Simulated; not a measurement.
# CsSbF6, PBE with spin-orbit coupling: a self-consistent calculation at fixed positions

Program: an electronic-structure code (development build), plane waves with its own PAW datasets. The cell is strained, with displaced atoms. It was generated, and needn't be a real material.

## Input

Lengths are in Å, energies in eV and positions fractional. Keys for the starting density, mixing and convergence are left out.

```yaml
crystal:
  lattice:
    - [4.113764, 2.385798, 2.793138]
    - [-4.036216, 2.338147, 2.721326]
    - [-0.002493, -4.854566, 2.865464]
  atoms:
    - { symbol: Cs, position: [0.49903, 0.502464, 0.500823] }
    - { symbol: Sb, position: [0.997324, 0.001646, 0.997503] }
    - { symbol: F, position: [0.193433, 0.282768, 0.920604] }
    - { symbol: F, position: [0.912945, 0.191563, 0.278548] }
    - { symbol: F, position: [0.284088, 0.927006, 0.205176] }
    - { symbol: F, position: [0.803612, 0.717741, 0.083515] }
    - { symbol: F, position: [0.073561, 0.793737, 0.714686] }
    - { symbol: F, position: [0.717767, 0.079292, 0.803109] }
kpoints:
  mp_grid: { grid: [4, 4, 3], shift: [0.0, 0.0, 0.5] }
magnetization:
  noncollinear: true
  spin_orbit: true
scf:
  occupations: { method: cold, width: 0.0337 }
hamiltonian:
  pseudopotentials: { kind: paw_fr }
  xc: pbe
basis:
  ecutwfc: 420
```

## Result

- Free energy: -17015.9117 eV per cell, -2126.9890 eV per atom (its zero depends on the PAW datasets)
- Energy extrapolated to zero smearing: -17015.9117 eV per cell
- Valence electrons: 66
- k-points at the start of the run: 26
- Spin: spinor wavefunctions, with every site's spin moment under 0.01 μB

Electrons near each atom are the smooth valence density's integral over a sphere (radii in Å: Cs 1.40, Sb 1.40, F 0.96). The spheres may overlap, only waves up to 11 Å⁻¹ are summed, and the values aren't ionic charges.

| Atom | Electrons |
|---|---|
| Cs 1 | 6.67 |
| Sb 2 | 14.11 |
| F 3 | 6.73 |
| F 4 | 6.72 |
| F 5 | 6.70 |
| F 6 | 6.72 |
| F 7 | 6.70 |
| F 8 | 6.73 |

Long-wave Fourier components of the smooth valence density, as its integral over the cell times exp(-iG·r), in electrons:

| h k l | d, Å | Re | Im |
|---|---|---|---|
| 0 0 1 | 5.551 | 18.6 | -0.11 |
| 1 0 0 | 5.432 | 19.0 | 0.71 |
| 0 1 0 | 5.318 | 18.9 | -0.04 |
| 1 0 -1 | 4.163 | 16.2 | 0.08 |
| 0 1 -1 | 4.120 | 15.8 | -0.14 |
| 1 -1 0 | 4.074 | 15.7 | 0.39 |
| 1 0 1 | 3.651 | 14.7 | 0.91 |
| 0 1 1 | 3.610 | 14.1 | -1.28 |
| 1 1 0 | 3.575 | 13.9 | 0.62 |
| 1 -1 1 | 3.289 | 12.0 | 0.66 |
| 1 -1 -1 | 3.280 | 12.6 | 0.79 |
| 1 1 -1 | 3.276 | 12.3 | 0.11 |
| 1 1 1 | 2.792 | -20.0 | -0.22 |
| 0 0 2 | 2.776 | -2.06 | 0.12 |

This state isn't known to be the ground state.
